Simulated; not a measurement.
# Pr2Fe2Si4, RPBE: a self-consistent calculation at fixed positions

Program: an electronic-structure code (development build), plane waves with its own PAW datasets. The cell is strained, with displaced atoms. It was generated, and needn't be a real material.

## Input

Lengths are in Å, energies in eV and positions fractional. Keys for the starting density, mixing and convergence are left out.

```yaml
crystal:
  lattice:
    - [4.150003, 7.1e-05, 0.012538]
    - [2.074853, -8.625173, -0.010084]
    - [-0.012273, -0.007708, -4.046161]
  atoms:
    - { symbol: Pr, position: [0.137114, 0.799347, 0.739978] }
    - { symbol: Pr, position: [0.863472, 0.215194, 0.207744] }
    - { symbol: Fe, position: [0.7631, 0.495733, 0.747361] }
    - { symbol: Fe, position: [0.223578, 0.487521, 0.269409] }
    - { symbol: Si, position: [0.459902, 0.094322, 0.770136] }
    - { symbol: Si, position: [0.540036, 0.942107, 0.311977] }
    - { symbol: Si, position: [0.288633, 0.366273, 0.72021] }
    - { symbol: Si, position: [0.700474, 0.650242, 0.259335] }
kpoints:
  mp_grid: { grid: [5, 2, 5], shift: [0.5, 0.0, 0.5] }
magnetization:
  spin_polarized: false
scf:
  occupations: { method: fermi_dirac, width: 0.0128 }
  lower_state_search: "off"
hamiltonian:
  pseudopotentials: { kind: paw }
  xc: rpbe
basis:
  ecutwfc: 420
```

## Result

- Free energy: -25417.6505 eV per cell, -3177.2063 eV per atom (its zero depends on the PAW datasets)
- Energy extrapolated to zero smearing: -25417.6413 eV per cell
- Valence electrons: 74
- k-points at the start of the run: 26
- Spin: not polarised

Electrons near each atom are the smooth valence density's integral over a sphere (radii in Å: Pr 1.40, Fe 1.40, Si 1.40). The spheres may overlap, only waves up to 11 Å⁻¹ are summed, and the values aren't ionic charges.

| Atom | Electrons |
|---|---|
| Pr 1 | 10.40 |
| Pr 2 | 10.48 |
| Fe 3 | 15.88 |
| Fe 4 | 15.96 |
| Si 5 | 3.60 |
| Si 6 | 3.51 |
| Si 7 | 3.99 |
| Si 8 | 3.52 |

Long-wave Fourier components of the smooth valence density, as its integral over the cell times exp(-iG·r), in electrons:

| h k l | d, Å | Re | Im |
|---|---|---|---|
| 0 1 0 | 8.625 | -22.8 | -2.38 |
| 0 2 0 | 4.313 | 14.0 | 3.69 |
| 0 0 1 | 4.046 | -1.32 | 0.46 |
| 1 0 0 | 4.035 | 8.62 | 0.08 |
| 1 1 0 | 4.035 | 4.08 | -0.55 |
| 0 1 1 | 3.668 | -8.16 | -2.04 |
| 0 1 -1 | 3.658 | 11.9 | -2.74 |
| 1 -1 0 | 3.365 | -9.19 | -0.29 |
| 1 2 0 | 3.365 | 2.77 | 1.14 |
| 0 2 1 | 2.956 | -7.41 | -1.21 |
| 0 2 -1 | 2.945 | 1.72 | -2.02 |
| 0 3 0 | 2.875 | -27.3 | -2.89 |
| 1 0 -1 | 2.867 | 12.9 | 3.32 |
| 1 1 -1 | 2.864 | -14.0 | -4.37 |

This state isn't known to be the ground state.
